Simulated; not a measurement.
# SSiH4, r2SCAN: a self-consistent calculation at fixed positions

Program: an electronic-structure code (development build), plane waves with its own PAW datasets. The system is an isolated atom, molecule or cluster in a periodic box.

## Input

Lengths are in Å, energies in eV and positions fractional. Keys for the starting density, mixing and convergence are left out.

```yaml
crystal:
  lattice:
    - [13.755567, 0.0, 0.0]
    - [0.0, 14.201244, 0.0]
    - [0.0, 0.0, 13.575185]
  atoms:
    - { symbol: S, position: [0.507859789, 0.400937895, 0.53528507] }
    - { symbol: Si, position: [0.475216382, 0.550065693, 0.504867936] }
    - { symbol: H, position: [0.58998593, 0.397146633, 0.482021483] }
    - { symbol: H, position: [0.435195944, 0.561451595, 0.415462201] }
    - { symbol: H, position: [0.562144918, 0.602853367, 0.518792095] }
    - { symbol: H, position: [0.41001407, 0.587272534, 0.584537799] }
kpoints:
  mp_grid: { grid: [1, 1, 1], shift: [0.0, 0.0, 0.0] }
magnetization:
  spin_polarized: false
scf:
  occupations: { method: fermi_dirac }
  lower_state_search: "off"
hamiltonian:
  pseudopotentials: { kind: paw }
  xc: r2scan
basis:
  ecutwfc: 500
```

## Result

- Free energy: -1608.9424 eV per cell, -268.1571 eV per atom (its zero depends on the PAW datasets)
- Energy extrapolated to zero smearing: -1608.9424 eV per cell
- Valence electrons: 14
- k-points at the start of the run: 1
- Spin: not polarised

Electrons near each atom are the smooth valence density's integral over a sphere (radii in Å: S 1.32, Si 1.40, H 0.66). The spheres may overlap, only waves up to 11 Å⁻¹ are summed, and the values aren't ionic charges.

| Atom | Electrons |
|---|---|
| S 1 | 5.53 |
| Si 2 | 4.13 |
| H 3 | 0.76 |
| H 4 | 0.82 |
| H 5 | 0.77 |
| H 6 | 0.72 |

Long-wave Fourier components of the smooth valence density, as its integral over the cell times exp(-iG·r), in electrons:

| h k l | d, Å | Re | Im |
|---|---|---|---|
| 0 1 0 | 14.201 | -11.6 | -1.38 |
| 1 0 0 | 13.756 | -12.9 | -0.35 |
| 0 0 1 | 13.575 | -13.0 | 1.46 |
| 1 1 0 | 9.880 | 11.5 | 1.82 |
| 1 -1 0 | 9.880 | 9.92 | -1.01 |
| 0 1 1 | 9.813 | 11.2 | 0.24 |
| 0 1 -1 | 9.813 | 10.2 | 2.47 |
| 1 0 1 | 9.662 | 12.0 | -1.14 |
| 1 0 -1 | 9.662 | 12.0 | 1.57 |
| 1 1 1 | 7.989 | -11.1 | -0.55 |
| 1 1 -1 | 7.989 | -10.1 | -2.77 |
| 1 -1 1 | 7.989 | -8.71 | 2.06 |
| 1 -1 -1 | 7.989 | -9.76 | 0.12 |
| 0 2 0 | 7.101 | 5.75 | 1.59 |

This state isn't known to be the ground state.
